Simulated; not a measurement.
# IrSe2, r2SCANh: a self-consistent calculation at fixed positions

Program: an electronic-structure code (development build), plane waves with its own PAW datasets. The cell is a known structure type with other elements put in, at an estimated volume. It was generated, and needn't be a real material.

## Input

Lengths are in Å, energies in eV and positions fractional. Keys for the starting density, mixing and convergence are left out.

```yaml
crystal:
  lattice:
    - [3.33006257, 2.04139498, 0.0]
    - [3.33006257, -2.04139498, 0.0]
    - [-0.00327927, 0.0, -4.69608803]
  atoms:
    - { symbol: Ir, position: [0.0, 0.0, 0.0], spin: 1.0 }
    - { symbol: Se, position: [0.6879, 0.6879, 0.7111] }
    - { symbol: Se, position: [0.3121, 0.3121, 0.2889] }
kpoints:
  mp_grid: { grid: [3, 3, 2], shift: [0, 0, 0] }
magnetization:
  spin_polarized: true
scf:
  occupations: { method: fermi_dirac }
hamiltonian:
  pseudopotentials: { kind: paw }
  xc: r2scanh
basis:
  ecutwfc: 500
```

## Result

The hybrid ran on the mesh above. Its free energy and density were then corrected to a 5×5×4 mesh, by adding the change that an r2SCAN run showed between the two meshes.

- Free energy: -22902.7294 eV per cell, -7634.2431 eV per atom (its zero depends on the PAW datasets)
- Valence electrons: 49
- k-points at the start of the run: 8
- Spin: collinear, with every site's spin moment under 0.01 μB

Electrons near each atom are the smooth valence density's integral over a sphere (radii in Å: Ir 1.40, Se 1.40). The spheres may overlap, only waves up to 11 Å⁻¹ are summed, and the values aren't ionic charges.

| Atom | Electrons |
|---|---|
| Ir 1 | 15.80 |
| Se 2 | 14.91 |
| Se 3 | 14.91 |

Long-wave Fourier components of the smooth valence density, as the integral over the cell of the density times exp(-iG·r), in electrons:

| h k l | d, Å | Re | Im |
|---|---|---|---|
| 0 0 1 | 4.696 | 7.01 | 0.00 |
| 0 1 0 | 3.481 | 2.34 | 0.00 |
| 1 0 0 | 3.481 | 2.34 | 0.00 |
| 1 1 0 | 3.330 | -5.42 | 0.00 |
| 0 1 -1 | 2.797 | 29.6 | 0.00 |
| 1 0 -1 | 2.797 | 29.6 | 0.00 |
| 0 1 1 | 2.796 | -7.38 | 0.00 |
| 1 0 1 | 2.796 | -7.38 | 0.00 |
| 1 1 -1 | 2.717 | -1.39 | 0.00 |
| 1 1 1 | 2.716 | 26.1 | 0.00 |
| 0 0 2 | 2.348 | -8.51 | 0.00 |
| 1 -1 0 | 2.041 | 21.8 | 0.00 |
| 1 2 0 | 1.950 | 19.3 | 0.00 |
| 2 1 0 | 1.950 | 19.3 | 0.00 |

This state isn't known to be the ground state.
